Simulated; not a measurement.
# LaZn, PBEsol +U: a self-consistent calculation at fixed positions

Program: an electronic-structure code (development build), plane waves with its own PAW datasets. The cell is a known structure type with other elements put in, then strained and with its atoms displaced. It was generated, and needn't be a real material.

## Input

Lengths are in Å, energies in eV and positions fractional. Keys for the starting density, mixing and convergence are left out.

```yaml
crystal:
  lattice:
    - [3.765612, -0.002358, 0.00572]
    - [-0.002358, 3.724994, 0.021044]
    - [0.00572, 0.021044, 3.679095]
  atoms:
    - { symbol: La, position: [0.579274, 0.435237, 0.471173] }
    - { symbol: Zn, position: [0.997756, 0.013512, 0.965394] }
kpoints:
  mp_grid: { grid: [5, 5, 5], shift: [0.0, 0.5, 0.5] }
magnetization:
  spin_polarized: false
scf:
  occupations: { method: fermi_dirac }
  lower_state_search: "off"
hamiltonian:
  pseudopotentials: { kind: paw }
  xc: pbesol
  hubbard:
    projectors: all-electron-ortho-atomic
    sites: [{ species: La, l: d, u_eff: 7.26 }]
basis:
  ecutwfc: 420
```

## Result

- Free energy: -9435.7680 eV per cell, -4717.8840 eV per atom (its zero depends on the PAW datasets)
- Energy extrapolated to zero smearing: -9435.7425 eV per cell
- Valence electrons: 23
- k-points at the start of the run: 63
- Spin: not polarised

Electrons near each atom are the smooth valence density's integral over a sphere (radii in Å: La 1.40, Zn 1.40). The spheres may overlap, only waves up to 11 Å⁻¹ are summed, and the values aren't ionic charges.

| Atom | Electrons |
|---|---|
| La 1 | 8.22 |
| Zn 2 | 11.40 |

Eigenvalues of the Hubbard occupation matrices (for one spin):

- La 1 5d: 0.09 0.10 0.29 0.30 0.32

Long-wave Fourier components of the smooth valence density, as its integral over the cell times exp(-iG·r), in electrons:

| h k l | d, Å | Re | Im |
|---|---|---|---|
| 1 0 0 | 3.766 | 4.70 | 2.78 |
| 0 1 0 | 3.725 | 4.46 | -2.97 |
| 0 0 1 | 3.679 | 3.96 | 1.07 |
| 1 -1 0 | 2.650 | 9.75 | -1.71 |
| 1 1 0 | 2.646 | 11.0 | -0.84 |
| 1 0 1 | 2.636 | 10.6 | 0.81 |
| 0 1 1 | 2.632 | 10.3 | 2.77 |
| 1 0 -1 | 2.627 | 10.1 | -3.54 |
| 0 1 -1 | 2.603 | 10.4 | -1.62 |
| 1 1 1 | 2.159 | 4.53 | 0.79 |
| 1 -1 -1 | 2.156 | 5.65 | 1.09 |
| 1 -1 1 | 2.144 | 4.75 | 3.46 |
| 1 1 -1 | 2.138 | 4.40 | -1.34 |
| 2 0 0 | 1.883 | 6.59 | -0.73 |

This state isn't known to be the ground state.
